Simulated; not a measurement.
# F6NaYMn2, PBE: a self-consistent calculation at fixed positions

Program: an electronic-structure code (development build), plane waves with its own PAW datasets. The cell is a known structure type with other elements put in, at an estimated volume. It was generated, and needn't be a real material.

## Input

Lengths are in Å, energies in eV and positions fractional. Keys for the starting density, mixing and convergence are left out.

```yaml
crystal:
  lattice:
    - [0.0, 3.99976195, 3.99976195]
    - [3.99976195, 0.0, 3.99976195]
    - [3.99976195, 3.99976195, 0.0]
  atoms:
    - { symbol: F, position: [0.756, 0.244, 0.244] }
    - { symbol: F, position: [0.244, 0.756, 0.244] }
    - { symbol: F, position: [0.244, 0.756, 0.756] }
    - { symbol: F, position: [0.756, 0.244, 0.756] }
    - { symbol: F, position: [0.244, 0.244, 0.756] }
    - { symbol: F, position: [0.756, 0.756, 0.244] }
    - { symbol: Na, position: [0.5, 0.5, 0.5] }
    - { symbol: "Y", position: [0.0, 0.0, 0.0] }
    - { symbol: Mn, position: [0.25, 0.25, 0.25] }
    - { symbol: Mn, position: [0.75, 0.75, 0.75] }
kpoints:
  mp_grid: { grid: [4, 4, 4], shift: [0.0, 0.0, 0.0] }
magnetization:
  spin_polarized: false
scf:
  occupations: { method: fermi_dirac, width: 0.1359 }
hamiltonian:
  pseudopotentials: { kind: paw }
  xc: pbe
basis:
  ecutwfc: 420
```

## Result

- Free energy: -17978.8226 eV per cell, -1797.8823 eV per atom (its zero depends on the PAW datasets)
- Energy extrapolated to zero smearing: -17977.9869 eV per cell
- Valence electrons: 92
- k-points at the start of the run: 8
- Spin: not polarised

Electrons near each atom are the smooth valence density's integral over a sphere (radii in Å: F 0.96, Na 1.40, Y 1.40, Mn 1.40). The spheres may overlap, only waves up to 11 Å⁻¹ are summed, and the values aren't ionic charges.

| Atom | Electrons |
|---|---|
| F 1 | 6.78 |
| F 2 | 6.78 |
| F 3 | 6.78 |
| F 4 | 6.78 |
| F 5 | 6.78 |
| F 6 | 6.78 |
| Na 7 | 9.22 |
| Y 8 | 10.38 |
| Mn 9 | 13.66 |
| Mn 10 | 13.66 |

Long-wave Fourier components of the smooth valence density, as its integral over the cell times exp(-iG·r), in electrons:

| h k l | d, Å | Re | Im |
|---|---|---|---|
| 0 1 0 | 4.619 | 1.40 | 0.00 |
| 1 0 0 | 4.619 | 1.40 | 0.00 |
| 1 1 1 | 4.619 | 1.40 | 0.00 |
| 0 0 1 | 4.619 | 1.40 | 0.00 |
| 0 1 1 | 4.000 | 3.02 | 0.00 |
| 1 0 1 | 4.000 | 3.02 | 0.00 |
| 1 1 0 | 4.000 | 3.02 | 0.00 |
| 1 1 2 | 2.828 | 21.1 | 0.00 |
| 1 2 1 | 2.828 | 21.1 | 0.00 |
| 1 -1 0 | 2.828 | 21.1 | 0.00 |
| 2 1 1 | 2.828 | 21.1 | 0.00 |
| 0 1 -1 | 2.828 | 21.1 | 0.00 |
| 1 0 -1 | 2.828 | 21.1 | 0.00 |
| 0 1 2 | 2.412 | -2.32 | 0.00 |

This state isn't known to be the ground state.
